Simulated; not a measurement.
# Si2Os2Nd, PBE: a self-consistent calculation at fixed positions

Program: an electronic-structure code (development build), plane waves with its own PAW datasets. The cell matches entry 1538246 of the Crystallography Open Database, at 1.010 times its volume per atom.

## Input

Lengths are in Å, energies in eV and positions fractional. Keys for the starting density, mixing and convergence are left out.

```yaml
crystal:
  lattice:
    - [0.0, 4.176818, 0.0]
    - [4.176818, 0.0, 0.0]
    - [2.088409, 2.088409, -4.954999]
  atoms:
    - { symbol: Si, position: [0.375, 0.375, 0.25] }
    - { symbol: Si, position: [0.625, 0.625, 0.75] }
    - { symbol: Os, position: [0.75, 0.25, 0.5] }
    - { symbol: Os, position: [0.25, 0.75, 0.5] }
    - { symbol: Nd, position: [0.0, 0.0, 0.0] }
kpoints:
  mp_grid: { grid: [5, 5, 4], shift: [0.0, 0.0, 0.5] }
magnetization:
  spin_polarized: false
scf:
  occupations: { method: fermi_dirac }
  lower_state_search: "off"
hamiltonian:
  pseudopotentials: { kind: paw }
  xc: pbe
basis:
  ecutwfc: 420
```

## Result

- Free energy: -31373.6745 eV per cell, -6274.7349 eV per atom (its zero depends on the PAW datasets)
- Energy extrapolated to zero smearing: -31373.4134 eV per cell
- Valence electrons: 54
- k-points at the start of the run: 30
- Spin: not polarised

Electrons near each atom are the smooth valence density's integral over a sphere (radii in Å: Si 1.40, Os 1.40, Nd 1.40). The spheres may overlap, only waves up to 11 Å⁻¹ are summed, and the values aren't ionic charges.

| Atom | Electrons |
|---|---|
| Si 1 | 3.99 |
| Si 2 | 3.99 |
| Os 3 | 15.04 |
| Os 4 | 15.04 |
| Nd 5 | 11.54 |

Long-wave Fourier components of the smooth valence density, as its integral over the cell times exp(-iG·r), in electrons:

| h k l | d, Å | Re | Im |
|---|---|---|---|
| 0 0 1 | 4.955 | -15.6 | 0.00 |
| 0 1 0 | 3.849 | 5.90 | 0.00 |
| 0 1 1 | 3.849 | 5.90 | 0.00 |
| 1 0 0 | 3.849 | 5.90 | 0.00 |
| 1 0 1 | 3.849 | 5.90 | 0.00 |
| 1 1 1 | 2.954 | -9.46 | 0.00 |
| 1 -1 0 | 2.954 | -9.46 | 0.00 |
| 0 1 2 | 2.591 | 6.21 | 0.00 |
| 0 1 -1 | 2.591 | 6.21 | 0.00 |
| 1 0 2 | 2.591 | 6.21 | 0.00 |
| 1 0 -1 | 2.591 | 6.21 | 0.00 |
| 1 1 0 | 2.537 | 19.9 | 0.00 |
| 1 1 2 | 2.537 | 19.9 | 0.00 |
| 1 -1 1 | 2.537 | 19.9 | 0.00 |

This state isn't known to be the ground state.
